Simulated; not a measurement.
# PbNCa3, r2SCAN: a self-consistent calculation at fixed positions

Program: an electronic-structure code (development build), plane waves with its own PAW datasets. The cell matches entry 1527233 of the Crystallography Open Database, at 1.001 times its volume per atom.

## Input

Lengths are in Å, energies in eV and positions fractional. Keys for the starting density, mixing and convergence are left out.

```yaml
crystal:
  lattice:
    - [4.956434, 0.0, 0.0]
    - [0.0, 4.956434, 0.0]
    - [0.0, 0.0, 4.956434]
  atoms:
    - { symbol: Pb, position: [0.5, 0.5, 0.5] }
    - { symbol: "N", position: [0.0, 0.0, 0.0] }
    - { symbol: Ca, position: [0.0, 0.5, 0.5] }
    - { symbol: Ca, position: [0.5, 0.0, 0.5] }
    - { symbol: Ca, position: [0.5, 0.5, 0.0] }
kpoints:
  mp_grid: { grid: [4, 4, 4], shift: [0.0, 0.0, 0.0] }
magnetization:
  spin_polarized: false
scf:
  occupations: { method: cold, width: 0.0239 }
  lower_state_search: "off"
hamiltonian:
  pseudopotentials: { kind: paw }
  xc: r2scan
basis:
  ecutwfc: 500
```

## Result

- Free energy: -17761.6346 eV per cell, -3552.3269 eV per atom (its zero depends on the PAW datasets)
- Energy extrapolated to zero smearing: -17761.6341 eV per cell
- Valence electrons: 49
- k-points at the start of the run: 10
- Spin: not polarised

Electrons near each atom are the smooth valence density's integral over a sphere (radii in Å: Pb 1.40, N 1.02, Ca 1.40). The spheres may overlap, only waves up to 11 Å⁻¹ are summed, and the values aren't ionic charges.

| Atom | Electrons |
|---|---|
| Pb 1 | 13.08 |
| N 2 | 4.28 |
| Ca 3 | 8.83 |
| Ca 4 | 8.83 |
| Ca 5 | 8.83 |

Long-wave Fourier components of the smooth valence density, as its integral over the cell times exp(-iG·r), in electrons:

| h k l | d, Å | Re | Im |
|---|---|---|---|
| 0 0 1 | 4.956 | -14.2 | 0.00 |
| 0 1 0 | 4.956 | -14.2 | 0.00 |
| 1 0 0 | 4.956 | -14.2 | 0.00 |
| 0 1 1 | 3.505 | 6.52 | 0.00 |
| 0 1 -1 | 3.505 | 6.52 | 0.00 |
| 1 0 1 | 3.505 | 6.52 | 0.00 |
| 1 0 -1 | 3.505 | 6.52 | 0.00 |
| 1 1 0 | 3.505 | 6.52 | 0.00 |
| 1 -1 0 | 3.505 | 6.52 | 0.00 |
| 1 1 1 | 2.862 | 12.3 | 0.00 |
| 1 1 -1 | 2.862 | 12.3 | 0.00 |
| 1 -1 1 | 2.862 | 12.3 | 0.00 |
| 1 -1 -1 | 2.862 | 12.3 | 0.00 |
| 0 0 2 | 2.478 | 22.6 | 0.00 |

This state isn't known to be the ground state.
